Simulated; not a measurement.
# Sc3Ag3Sn3, a composed functional: a self-consistent calculation at fixed positions

Program: an electronic-structure code (development build), plane waves with its own PAW datasets. The cell is a crystal's, with a point defect. It was generated, and needn't be a real material.

## Input

Lengths are in Å, energies in eV and positions fractional. Keys for the starting density, mixing and convergence are left out.

```yaml
crystal:
  lattice:
    - [3.605947, 6.013387, -0.083413]
    - [-3.608365, 6.014783, -0.096715]
    - [0.00815, -0.063717, 4.246036]
  atoms:
    - { symbol: Sc, position: [0.578465, 0.413345, 0.515855] }
    - { symbol: Sc, position: [0.438864, 0.98857, 0.479176] }
    - { symbol: Sc, position: [0.020794, 0.553642, 0.48918] }
    - { symbol: Ag, position: [0.258652, 0.743404, 0.020697] }
    - { symbol: Sn, position: [0.754908, 0.996271, 0.973073] }
    - { symbol: Ag, position: [0.972519, 0.24409, 0.00176] }
    - { symbol: Sn, position: [0.671299, 0.666599, 0.956359] }
    - { symbol: Sn, position: [0.332169, 0.327422, 0.99568] }
    - { symbol: Ag, position: [0.997767, 0.012263, 0.509641] }
kpoints:
  mp_grid: { grid: [3, 3, 4], shift: [0.0, 0.0, 0.0] }
magnetization:
  spin_polarized: false
scf:
  occupations: { method: fermi_dirac }
  lower_state_search: "off"
hamiltonian:
  pseudopotentials: { kind: paw }
  xc: { exchange: r2scan, correlation: pbe }
basis:
  ecutwfc: 500
```

## Result

- Free energy: -47349.8995 eV per cell, -5261.0999 eV per atom (its zero depends on the PAW datasets)
- Energy extrapolated to zero smearing: -47349.8523 eV per cell
- Valence electrons: 132
- k-points at the start of the run: 19
- Spin: not polarised

Electrons near each atom are the smooth valence density's integral over a sphere (radii in Å: Sc 1.40, Ag 1.40, Sn 1.40). The spheres may overlap, only waves up to 11 Å⁻¹ are summed, and the values aren't ionic charges.

| Atom | Electrons |
|---|---|
| Sc 1 | 9.44 |
| Sc 2 | 9.44 |
| Sc 3 | 9.39 |
| Ag 4 | 18.18 |
| Sn 5 | 12.48 |
| Ag 6 | 18.27 |
| Sn 7 | 12.60 |
| Sn 8 | 12.57 |
| Ag 9 | 18.30 |

Long-wave Fourier components of the smooth valence density, as the integral over the cell of the density times exp(-iG·r), in electrons:

| h k l | d, Å | Re | Im |
|---|---|---|---|
| 0 1 0 | 6.187 | 9.83 | -2.36 |
| 1 0 0 | 6.185 | 14.1 | -2.10 |
| 1 1 0 | 6.012 | 17.6 | -5.57 |
| 0 0 1 | 4.245 | 21.9 | 2.84 |
| 1 -1 0 | 3.607 | 7.25 | 15.8 |
| 0 1 -1 | 3.531 | -8.35 | 1.54 |
| 1 0 -1 | 3.520 | 2.38 | -1.80 |
| 1 1 -1 | 3.518 | -1.24 | -3.65 |
| 1 2 0 | 3.504 | 11.2 | 5.81 |
| 2 1 0 | 3.503 | 20.1 | -15.2 |
| 1 0 1 | 3.480 | -9.80 | -3.24 |
| 0 1 1 | 3.470 | -7.63 | 1.54 |
| 1 1 1 | 3.420 | -1.14 | -4.54 |
| 0 2 0 | 3.094 | 0.67 | -1.35 |

This state isn't known to be the ground state.
